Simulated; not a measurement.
# ErI4, a composed functional: a self-consistent calculation at fixed positions

Program: an electronic-structure code (development build), plane waves with its own PAW datasets. The system is an isolated atom, molecule or cluster in a periodic box.

## Input

Lengths are in Å, energies in eV and positions fractional. Keys for the starting density, mixing and convergence are left out.

```yaml
crystal:
  lattice:
    - [15.178199, 0.0, 0.0]
    - [0.0, 15.127105, 0.0]
    - [0.0, 0.0, 14.943907]
  atoms:
    - { symbol: Er, position: [0.508065161, 0.512461301, 0.505350544], spin: 3 }
    - { symbol: I, position: [0.650177228, 0.453021698, 0.355307323] }
    - { symbol: I, position: [0.598044729, 0.648995657, 0.644692677] }
    - { symbol: I, position: [0.416822167, 0.351004343, 0.608029157] }
    - { symbol: I, position: [0.349822772, 0.622579783, 0.397337727] }
kpoints:
  mp_grid: { grid: [1, 1, 1], shift: [0.0, 0.0, 0.0] }
magnetization:
  spin_polarized: true
scf:
  occupations: { method: fermi_dirac }
hamiltonian:
  pseudopotentials: { kind: paw }
  xc: { exchange: rpbe, correlation: lda }
basis:
  ecutwfc: 420
```

## Result

- Free energy: -42515.1044 eV per cell, -8503.0209 eV per atom (its zero depends on the PAW datasets)
- Energy extrapolated to zero smearing: -42514.8701 eV per cell
- Valence electrons: 90
- k-points at the start of the run: 1
- Spin: collinear
- Total spin moment of the cell: about 3.4 μB

Electrons near each atom are the smooth valence density's integral over a sphere (radii in Å: Er 1.40, I 1.40). The spheres may overlap, only waves up to 11 Å⁻¹ are summed, and the values aren't ionic charges. The spin moments are the program's own, from other spheres that don't overlap.

| Atom | Electrons | Spin moment, μB |
|---|---|---|
| Er 1 | 19.63 | 2.54 |
| I 2 | 15.01 | 0.14 |
| I 3 | 15.01 | 0.14 |
| I 4 | 15.02 | 0.12 |
| I 5 | 15.00 | 0.22 |

Long-wave Fourier components of the smooth valence density, as its integral over the cell times exp(-iG·r), in electrons:

| h k l | d, Å | Re | Im |
|---|---|---|---|
| 1 0 0 | 15.178 | -68.7 | 2.38 |
| 0 1 0 | 15.127 | -68.7 | 8.41 |
| 0 0 1 | 14.944 | -67.9 | 1.16 |
| 1 1 0 | 10.714 | 51.6 | -9.77 |
| 1 -1 0 | 10.714 | 54.0 | -0.12 |
| 1 0 1 | 10.649 | 53.3 | -4.82 |
| 1 0 -1 | 10.649 | 53.1 | 8.67 |
| 0 1 1 | 10.631 | 53.8 | -0.67 |
| 0 1 -1 | 10.631 | 52.0 | -10.5 |
| 1 1 1 | 8.708 | -45.1 | -13.6 |
| 1 1 -1 | 8.708 | -38.6 | 21.1 |
| 1 -1 1 | 8.708 | -44.5 | 17.0 |
| 1 -1 -1 | 8.708 | -39.8 | -21.0 |
| 2 0 0 | 7.589 | 23.0 | -3.22 |

This state isn't known to be the ground state.
